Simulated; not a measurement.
# Ba2Y2Ag2Te6, PBE: a self-consistent calculation at fixed positions

Program: an electronic-structure code (development build), plane waves with its own PAW datasets. The cell matches entry 1509226 of the Crystallography Open Database, at 1.005 times its volume per atom.

## Input

Lengths are in Å, energies in eV and positions fractional. Keys for the starting density, mixing and convergence are left out.

```yaml
crystal:
  lattice:
    - [4.484701, 0.0, 0.0]
    - [2.24235, -7.440278, 0.0]
    - [0.0, 0.0, -11.354738]
  atoms:
    - { symbol: Ba, position: [0.75483, 0.49034, 0.75] }
    - { symbol: Ba, position: [0.24517, 0.50966, 0.25] }
    - { symbol: "Y", position: [0.0, 0.0, 0.0] }
    - { symbol: "Y", position: [0.0, 0.0, 0.5] }
    - { symbol: Ag, position: [0.46833, 0.06334, 0.75] }
    - { symbol: Ag, position: [0.53167, 0.93666, 0.25] }
    - { symbol: Te, position: [0.36053, 0.27894, 0.94967] }
    - { symbol: Te, position: [0.63947, 0.72106, 0.44967] }
    - { symbol: Te, position: [0.63947, 0.72106, 0.05033] }
    - { symbol: Te, position: [0.36053, 0.27894, 0.55033] }
    - { symbol: Te, position: [0.07954, 0.84092, 0.75] }
    - { symbol: Te, position: [0.92046, 0.15908, 0.25] }
kpoints:
  mp_grid: { grid: [4, 3, 2], shift: [0.5, 0.5, 0.0] }
magnetization:
  spin_polarized: false
scf:
  occupations: { method: fermi_dirac }
  lower_state_search: "off"
hamiltonian:
  pseudopotentials: { kind: paw }
  xc: pbe
basis:
  ecutwfc: 420
```

## Result

- Free energy: -76672.5777 eV per cell, -6389.3815 eV per atom (its zero depends on the PAW datasets)
- Energy extrapolated to zero smearing: -76672.5772 eV per cell
- Valence electrons: 176
- k-points at the start of the run: 12
- Spin: not polarised

Electrons near each atom are the smooth valence density's integral over a sphere (radii in Å: Ba 1.40, Y 1.40, Ag 1.40, Te 1.40). The spheres may overlap, only waves up to 11 Å⁻¹ are summed, and the values aren't ionic charges.

| Atom | Electrons |
|---|---|
| Ba 1 | 7.34 |
| Ba 2 | 7.34 |
| Y 3 | 8.77 |
| Y 4 | 8.77 |
| Ag 5 | 18.10 |
| Ag 6 | 18.10 |
| Te 7 | 14.20 |
| Te 8 | 14.20 |
| Te 9 | 14.20 |
| Te 10 | 14.20 |
| Te 11 | 14.25 |
| Te 12 | 14.25 |

Long-wave Fourier components of the smooth valence density, as its integral over the cell times exp(-iG·r), in electrons:

| h k l | d, Å | Re | Im |
|---|---|---|---|
| 0 1 0 | 7.440 | 40.4 | 0.00 |
| 0 1 1 | 6.223 | 7.77 | 0.00 |
| 0 1 -1 | 6.223 | -7.77 | 0.00 |
| 0 0 2 | 5.677 | -13.8 | 0.00 |
| 0 1 2 | 4.513 | -23.0 | 0.00 |
| 0 1 -2 | 4.513 | -23.0 | 0.00 |
| 1 0 0 | 4.294 | -25.2 | 0.00 |
| 1 1 0 | 4.294 | -25.2 | 0.00 |
| 1 0 1 | 4.016 | 18.0 | 0.00 |
| 1 0 -1 | 4.016 | -18.0 | 0.00 |
| 1 1 1 | 4.016 | -18.0 | 0.00 |
| 1 1 -1 | 4.016 | 18.0 | 0.00 |
| 0 2 0 | 3.720 | -8.54 | 0.00 |
| 0 2 1 | 3.535 | -5.41 | 0.00 |

This state isn't known to be the ground state.
